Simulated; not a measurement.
# Lu2I2O2, BLYP: a self-consistent calculation at fixed positions

Program: an electronic-structure code (development build), plane waves with its own PAW datasets. The cell is disordered. It was generated, and needn't be a real material.

## Input

Lengths are in Å, energies in eV and positions fractional. Keys for the starting density, mixing and convergence are left out.

```yaml
crystal:
  lattice:
    - [4.911169, 0.347841, 0.79632]
    - [0.931568, 5.139178, -0.792567]
    - [-1.022716, -0.472035, 5.547975]
  atoms:
    - { symbol: Lu, position: [0.410458, 0.843204, 0.300741] }
    - { symbol: Lu, position: [0.498914, 0.43788, 0.704719] }
    - { symbol: I, position: [0.789572, 0.945352, 0.911703] }
    - { symbol: I, position: [0.999872, 0.467345, 0.070356] }
    - { symbol: O, position: [0.952662, 0.764993, 0.493398] }
    - { symbol: O, position: [0.077531, 0.121427, 0.692946] }
kpoints:
  mp_grid: { grid: [4, 4, 4], shift: [0.5, 0.0, 0.5] }
magnetization:
  spin_polarized: false
scf:
  occupations: { method: fermi_dirac }
  lower_state_search: "off"
hamiltonian:
  pseudopotentials: { kind: paw }
  xc: blyp
basis:
  ecutwfc: 420
```

## Result

- Free energy: -45707.0915 eV per cell, -7617.8486 eV per atom (its zero depends on the PAW datasets)
- Energy extrapolated to zero smearing: -45707.0358 eV per cell
- Valence electrons: 96
- k-points at the start of the run: 32
- Spin: not polarised

Electrons near each atom are the smooth valence density's integral over a sphere (radii in Å: Lu 1.40, I 1.40, O 0.95). The spheres may overlap, only waves up to 11 Å⁻¹ are summed, and the values aren't ionic charges.

| Atom | Electrons |
|---|---|
| Lu 1 | 22.68 |
| Lu 2 | 22.69 |
| I 3 | 15.20 |
| I 4 | 15.16 |
| O 5 | 5.45 |
| O 6 | 5.47 |

Long-wave Fourier components of the smooth valence density, as its integral over the cell times exp(-iG·r), in electrons:

| h k l | d, Å | Re | Im |
|---|---|---|---|
| 0 0 1 | 5.464 | 4.51 | 6.55 |
| 0 1 0 | 4.978 | -3.87 | 13.0 |
| 1 0 0 | 4.866 | -11.9 | 0.93 |
| 0 1 -1 | 4.276 | -24.6 | 7.43 |
| 1 1 0 | 3.935 | 4.89 | -2.06 |
| 1 0 1 | 3.691 | 3.78 | 9.77 |
| 1 0 -1 | 3.579 | 29.7 | 14.6 |
| 1 1 -1 | 3.508 | 11.6 | -14.2 |
| 0 1 1 | 3.279 | 20.1 | -17.3 |
| 1 -1 0 | 3.153 | 2.05 | 8.56 |
| 1 -1 1 | 2.980 | 1.20 | 53.3 |
| 1 1 1 | 2.950 | -37.7 | 27.6 |
| 0 0 2 | 2.732 | -15.4 | -0.23 |
| 0 1 -2 | 2.711 | 19.4 | -25.2 |

This state isn't known to be the ground state.
